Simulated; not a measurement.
# Pt4P10Al2S8, r2SCAN: a self-consistent calculation at fixed positions

Program: an electronic-structure code (development build), plane waves with its own PAW datasets. The cell is a stack of two films. It was generated, and needn't be a real material.

## Input

Lengths are in Å, energies in eV and positions fractional. Keys for the starting density, mixing and convergence are left out.

```yaml
crystal:
  lattice:
    - [5.69708, 0.028585, -0.008011]
    - [0.04302, 8.533863, 0.294161]
    - [-0.014947, 0.364671, 10.596154]
  atoms:
    - { symbol: Pt, position: [0.167603, 0.341132, 0.315643] }
    - { symbol: Pt, position: [0.187951, 0.835875, 0.315976] }
    - { symbol: Pt, position: [0.691982, 0.088285, 0.135648] }
    - { symbol: Pt, position: [0.686215, 0.590516, 0.130257] }
    - { symbol: P, position: [0.574654, 0.724591, 0.318009] }
    - { symbol: P, position: [0.807029, 0.837145, 0.044526] }
    - { symbol: P, position: [0.298835, 0.587963, 0.052716] }
    - { symbol: P, position: [0.062796, 0.205341, 0.139601] }
    - { symbol: P, position: [0.800448, 0.964979, 0.311522] }
    - { symbol: P, position: [0.565291, 0.339449, 0.222752] }
    - { symbol: P, position: [0.061271, 0.587706, 0.228043] }
    - { symbol: P, position: [0.299641, 0.97431, 0.135735] }
    - { symbol: Al, position: [0.950046, 0.590934, 0.73009] }
    - { symbol: S, position: [0.205413, 0.216302, 0.568081] }
    - { symbol: S, position: [0.68617, 0.211824, 0.903903] }
    - { symbol: S, position: [0.696084, 0.967014, 0.571667] }
    - { symbol: S, position: [0.207001, 0.967668, 0.905478] }
    - { symbol: Al, position: [0.949004, 0.090438, 0.461335] }
    - { symbol: S, position: [0.741897, 0.715096, 0.86628] }
    - { symbol: S, position: [0.150456, 0.717997, 0.604053] }
    - { symbol: S, position: [0.156047, 0.46143, 0.865373] }
    - { symbol: S, position: [0.747109, 0.466266, 0.600443] }
    - { symbol: P, position: [0.448539, 0.08902, 0.449791] }
    - { symbol: P, position: [0.958478, 0.592955, 0.456741] }
kpoints:
  mp_grid: { grid: [3, 2, 2], shift: [0.5, 0.0, 0.5] }
magnetization:
  spin_polarized: false
scf:
  occupations: { method: fermi_dirac, width: 0.0547 }
  lower_state_search: "off"
hamiltonian:
  pseudopotentials: { kind: paw }
  xc: r2scan
basis:
  ecutwfc: 500
```

## Result

- Free energy: -66062.6863 eV per cell, -2752.6119 eV per atom (its zero depends on the PAW datasets)
- Energy extrapolated to zero smearing: -66062.6171 eV per cell
- Valence electrons: 176
- k-points at the start of the run: 6
- Spin: not polarised

Electrons near each atom are the smooth valence density's integral over a sphere (radii in Å: Pt 1.40, P 1.39, Al 1.40, S 1.32). The spheres may overlap, only waves up to 11 Å⁻¹ are summed, and the values aren't ionic charges.

| Atom | Electrons |
|---|---|
| Pt 1 | 17.11 |
| Pt 2 | 17.20 |
| Pt 3 | 17.38 |
| Pt 4 | 17.28 |
| P 5 | 4.45 |
| P 6 | 4.46 |
| P 7 | 4.37 |
| P 8 | 4.57 |
| P 9 | 5.16 |
| P 10 | 4.39 |
| P 11 | 4.90 |
| P 12 | 4.63 |
| Al 13 | 3.20 |
| S 14 | 5.37 |
| S 15 | 4.91 |
| S 16 | 5.51 |
| S 17 | 4.90 |
| Al 18 | 2.75 |
| S 19 | 5.34 |
| S 20 | 5.46 |
| S 21 | 5.26 |
| S 22 | 5.44 |
| P 23 | 4.63 |
| P 24 | 4.55 |

Long-wave Fourier components of the smooth valence density, as its integral over the cell times exp(-iG·r), in electrons:

| h k l | d, Å | Re | Im |
|---|---|---|---|
| 0 0 1 | 10.577 | 7.77 | -58.4 |
| 0 1 0 | 8.518 | 1.54 | 6.64 |
| 0 1 1 | 6.869 | -1.42 | -3.57 |
| 0 1 -1 | 6.422 | -0.70 | 6.70 |
| 1 0 0 | 5.697 | 9.99 | 3.59 |
| 0 0 2 | 5.289 | -14.2 | -9.43 |
| 1 0 -1 | 5.023 | -8.22 | 23.2 |
| 1 0 1 | 5.009 | -17.3 | 23.9 |
| 1 1 0 | 4.758 | -10.3 | 4.35 |
| 1 -1 0 | 4.713 | -4.14 | -0.90 |
| 0 1 2 | 4.638 | 4.76 | 0.15 |
| 1 1 1 | 4.398 | 5.96 | -3.03 |
| 1 -1 -1 | 4.372 | -1.30 | 3.68 |
| 0 1 -2 | 4.361 | 8.03 | -2.53 |

This state isn't known to be the ground state.
